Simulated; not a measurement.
# InNd3, PBE: a self-consistent calculation at fixed positions

Program: an electronic-structure code (development build), plane waves with its own PAW datasets. The cell matches entry 2310950 of the Crystallography Open Database, at 1.009 times its volume per atom.

## Input

Lengths are in Å, energies in eV and positions fractional. Keys for the starting density, mixing and convergence are left out.

```yaml
crystal:
  lattice:
    - [4.944814, 0.0, 0.0]
    - [0.0, 4.944814, 0.0]
    - [0.0, 0.0, 4.944814]
  atoms:
    - { symbol: In, position: [0.0, 0.0, 0.0] }
    - { symbol: Nd, position: [0.0, 0.5, 0.5] }
    - { symbol: Nd, position: [0.5, 0.0, 0.5] }
    - { symbol: Nd, position: [0.5, 0.5, 0.0] }
kpoints:
  mp_grid: { grid: [4, 4, 4], shift: [0.5, 0.5, 0.5] }
magnetization:
  spin_polarized: false
scf:
  occupations: { method: fermi_dirac }
  lower_state_search: "off"
hamiltonian:
  pseudopotentials: { kind: paw }
  xc: pbe
basis:
  ecutwfc: 420
```

## Result

- Free energy: -27587.2950 eV per cell, -6896.8238 eV per atom (its zero depends on the PAW datasets)
- Energy extrapolated to zero smearing: -27586.5024 eV per cell
- Valence electrons: 55
- k-points at the start of the run: 4
- Spin: not polarised

Electrons near each atom are the smooth valence density's integral over a sphere (radii in Å: In 1.40, Nd 1.40). The spheres may overlap, only waves up to 11 Å⁻¹ are summed, and the values aren't ionic charges.

| Atom | Electrons |
|---|---|
| In 1 | 11.50 |
| Nd 2 | 11.59 |
| Nd 3 | 11.59 |
| Nd 4 | 11.59 |

Long-wave Fourier components of the smooth valence density, as its integral over the cell times exp(-iG·r), in electrons:

| h k l | d, Å | Re | Im |
|---|---|---|---|
| 0 0 1 | 4.945 | 0.22 | 0.00 |
| 0 1 0 | 4.945 | 0.22 | 0.00 |
| 1 0 0 | 4.945 | 0.22 | 0.00 |
| 0 1 1 | 3.497 | 0.87 | 0.00 |
| 0 1 -1 | 3.497 | 0.87 | 0.00 |
| 1 0 1 | 3.497 | 0.87 | 0.00 |
| 1 0 -1 | 3.497 | 0.87 | 0.00 |
| 1 1 0 | 3.497 | 0.87 | 0.00 |
| 1 -1 0 | 3.497 | 0.87 | 0.00 |
| 1 1 1 | 2.855 | 25.5 | 0.00 |
| 1 1 -1 | 2.855 | 25.5 | 0.00 |
| 1 -1 1 | 2.855 | 25.5 | 0.00 |
| 1 -1 -1 | 2.855 | 25.5 | 0.00 |
| 0 0 2 | 2.472 | 21.0 | 0.00 |

This state isn't known to be the ground state.
